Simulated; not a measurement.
# CuEr, PBE: a self-consistent calculation at fixed positions

Program: an electronic-structure code (development build), plane waves with its own PAW datasets. The cell matches entry 1524171 of the Crystallography Open Database, at 0.988 times its volume per atom.

## Input

Lengths are in Å, energies in eV and positions fractional. Keys for the starting density, mixing and convergence are left out.

```yaml
crystal:
  lattice:
    - [3.415452, 0.0, 0.0]
    - [0.0, 3.415452, 0.0]
    - [0.0, 0.0, 3.415452]
  atoms:
    - { symbol: Cu, position: [0.0, 0.0, 0.0] }
    - { symbol: Er, position: [0.5, 0.5, 0.5] }
kpoints:
  mp_grid: { grid: [5, 5, 5], shift: [0.0, 0.0, 0.0] }
magnetization:
  spin_polarized: false
scf:
  occupations: { method: fermi_dirac }
  lower_state_search: "off"
hamiltonian:
  pseudopotentials: { kind: paw }
  xc: pbe
basis:
  ecutwfc: 420
```

## Result

- Free energy: -18711.6923 eV per cell, -9355.8461 eV per atom (its zero depends on the PAW datasets)
- Energy extrapolated to zero smearing: -18711.4201 eV per cell
- Valence electrons: 41
- k-points at the start of the run: 10
- Spin: not polarised

Electrons near each atom are the smooth valence density's integral over a sphere (radii in Å: Cu 1.40, Er 1.40). The spheres may overlap, only waves up to 11 Å⁻¹ are summed, and the values aren't ionic charges.

| Atom | Electrons |
|---|---|
| Cu 1 | 18.47 |
| Er 2 | 19.98 |

Long-wave Fourier components of the smooth valence density, as its integral over the cell times exp(-iG·r), in electrons:

| h k l | d, Å | Re | Im |
|---|---|---|---|
| 0 0 1 | 3.416 | -0.30 | 0.00 |
| 0 1 0 | 3.416 | -0.30 | 0.00 |
| 1 0 0 | 3.416 | -0.30 | 0.00 |
| 0 1 1 | 2.415 | 25.3 | 0.00 |
| 0 1 -1 | 2.415 | 25.3 | 0.00 |
| 1 0 1 | 2.415 | 25.3 | 0.00 |
| 1 0 -1 | 2.415 | 25.3 | 0.00 |
| 1 1 0 | 2.415 | 25.3 | 0.00 |
| 1 -1 0 | 2.415 | 25.3 | 0.00 |
| 1 1 1 | 1.972 | 1.01 | 0.00 |
| 1 1 -1 | 1.972 | 1.01 | 0.00 |
| 1 -1 1 | 1.972 | 1.01 | 0.00 |
| 1 -1 -1 | 1.972 | 1.01 | 0.00 |
| 0 0 2 | 1.708 | 18.2 | 0.00 |

This state isn't known to be the ground state.
